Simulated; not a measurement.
# SrF2, PBE: a self-consistent calculation at fixed positions

Program: an electronic-structure code (development build), plane waves with its own PAW datasets. The cell is a known structure type with other elements put in, at an estimated volume. It was generated, and needn't be a real material.

## Input

Lengths are in Å, energies in eV and positions fractional. Keys for the starting density, mixing and convergence are left out.

```yaml
crystal:
  lattice:
    - [0.0, 3.729959, 0.0]
    - [3.729959, 0.0, 0.0]
    - [1.864979, 1.864979, -3.441018]
  atoms:
    - { symbol: Sr, position: [0.0, 0.0, 0.0] }
    - { symbol: F, position: [0.397, 0.397, 0.206] }
    - { symbol: F, position: [0.603, 0.603, 0.794] }
kpoints:
  mp_grid: { grid: [6, 6, 5], shift: [0.5, 0.5, 0.0] }
magnetization:
  spin_polarized: false
scf:
  occupations: { method: fermi_dirac }
  lower_state_search: "off"
hamiltonian:
  pseudopotentials: { kind: paw }
  xc: pbe
basis:
  ecutwfc: 420
```

## Result

- Free energy: -5158.3838 eV per cell, -1719.4613 eV per atom (its zero depends on the PAW datasets)
- Energy extrapolated to zero smearing: -5158.3745 eV per cell
- Valence electrons: 24
- k-points at the start of the run: 54
- Spin: not polarised

Electrons near each atom are the smooth valence density's integral over a sphere (radii in Å: Sr 1.40, F 0.96). The spheres may overlap, only waves up to 11 Å⁻¹ are summed, and the values aren't ionic charges.

| Atom | Electrons |
|---|---|
| Sr 1 | 7.99 |
| F 2 | 6.94 |
| F 3 | 6.94 |

Long-wave Fourier components of the smooth valence density, as the integral over the cell of the density times exp(-iG·r), in electrons:

| h k l | d, Å | Re | Im |
|---|---|---|---|
| 0 0 1 | 3.441 | 8.19 | 0.00 |
| 1 0 0 | 3.279 | -3.96 | 0.00 |
| 0 1 0 | 3.279 | -3.96 | 0.00 |
| 0 1 1 | 3.279 | -3.96 | 0.00 |
| 1 0 1 | 3.279 | -3.96 | 0.00 |
| 1 1 1 | 2.638 | 14.2 | 0.00 |
| 1 -1 0 | 2.638 | 14.2 | 0.00 |
| 1 1 0 | 2.093 | 4.79 | 0.00 |
| 1 -1 -1 | 2.093 | 4.79 | 0.00 |
| 1 1 2 | 2.093 | 4.79 | 0.00 |
| 1 -1 1 | 2.093 | 4.79 | 0.00 |
| 0 1 2 | 1.954 | 5.11 | 0.00 |
| 0 1 -1 | 1.954 | 5.11 | 0.00 |
| 1 0 -1 | 1.954 | 5.11 | 0.00 |

This state isn't known to be the ground state.
